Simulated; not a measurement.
# HGe2Sr2Ga2, r2SCAN: a self-consistent calculation at fixed positions

Program: an electronic-structure code (development build), plane waves with its own PAW datasets. The cell is a crystal's, with a point defect. It was generated, and needn't be a real material.

## Input

Lengths are in Å, energies in eV and positions fractional. Keys for the starting density, mixing and convergence are left out.

```yaml
crystal:
  lattice:
    - [6.111614, 3.627347, -0.155229]
    - [-2.065008, 3.675503, 0.054513]
    - [-0.123883, 0.002834, 4.851108]
  atoms:
    - { symbol: H, position: [0.83568, 0.468203, 0.873824] }
    - { symbol: Ge, position: [0.160706, 0.520721, 0.420944] }
    - { symbol: Ge, position: [0.663304, 0.012652, 0.421528] }
    - { symbol: Sr, position: [0.982356, 0.032304, 0.009484] }
    - { symbol: Sr, position: [0.483725, 0.494203, 0.00449] }
    - { symbol: Ga, position: [0.32287, 0.976402, 0.563242] }
    - { symbol: Ga, position: [0.814254, 0.531535, 0.536584] }
kpoints:
  mp_grid: { grid: [3, 4, 4], shift: [0.0, 0.0, 0.0] }
magnetization:
  spin_polarized: false
scf:
  occupations: { method: fermi_dirac }
  lower_state_search: "off"
hamiltonian:
  pseudopotentials: { kind: paw }
  xc: r2scan
basis:
  ecutwfc: 500
```

## Result

- Free energy: -23316.0572 eV per cell, -3330.8653 eV per atom (its zero depends on the PAW datasets)
- Energy extrapolated to zero smearing: -23316.0261 eV per cell
- Valence electrons: 75
- k-points at the start of the run: 26
- Spin: not polarised

Electrons near each atom are the smooth valence density's integral over a sphere (radii in Å: H 0.66, Ge 1.40, Sr 1.40, Ga 1.40). The spheres may overlap, only waves up to 11 Å⁻¹ are summed, and the values aren't ionic charges.

| Atom | Electrons |
|---|---|
| H 1 | 0.72 |
| Ge 2 | 13.15 |
| Ge 3 | 13.21 |
| Sr 4 | 8.10 |
| Sr 5 | 8.07 |
| Ga 6 | 12.20 |
| Ga 7 | 12.41 |

Long-wave Fourier components of the smooth valence density, as the integral over the cell of the density times exp(-iG·r), in electrons:

| h k l | d, Å | Re | Im |
|---|---|---|---|
| 1 0 0 | 7.100 | 0.05 | 1.21 |
| 0 0 1 | 4.846 | -27.4 | -4.56 |
| 0 1 0 | 4.213 | -0.72 | 2.52 |
| 1 0 -1 | 4.088 | -0.59 | 0.60 |
| 1 0 1 | 3.923 | 1.40 | -1.08 |
| 1 1 0 | 3.663 | -7.19 | 1.17 |
| 1 -1 0 | 3.585 | -10.6 | 0.54 |
| 2 0 0 | 3.550 | -12.1 | -1.01 |
| 0 1 1 | 3.223 | -0.96 | -3.98 |
| 0 1 -1 | 3.138 | 0.40 | -5.62 |
| 1 -1 -1 | 2.946 | 12.7 | 0.88 |
| 2 0 -1 | 2.926 | 40.0 | 4.59 |
| 1 1 1 | 2.923 | 37.2 | 0.81 |
| 1 1 -1 | 2.921 | 9.71 | -1.54 |

This state isn't known to be the ground state.
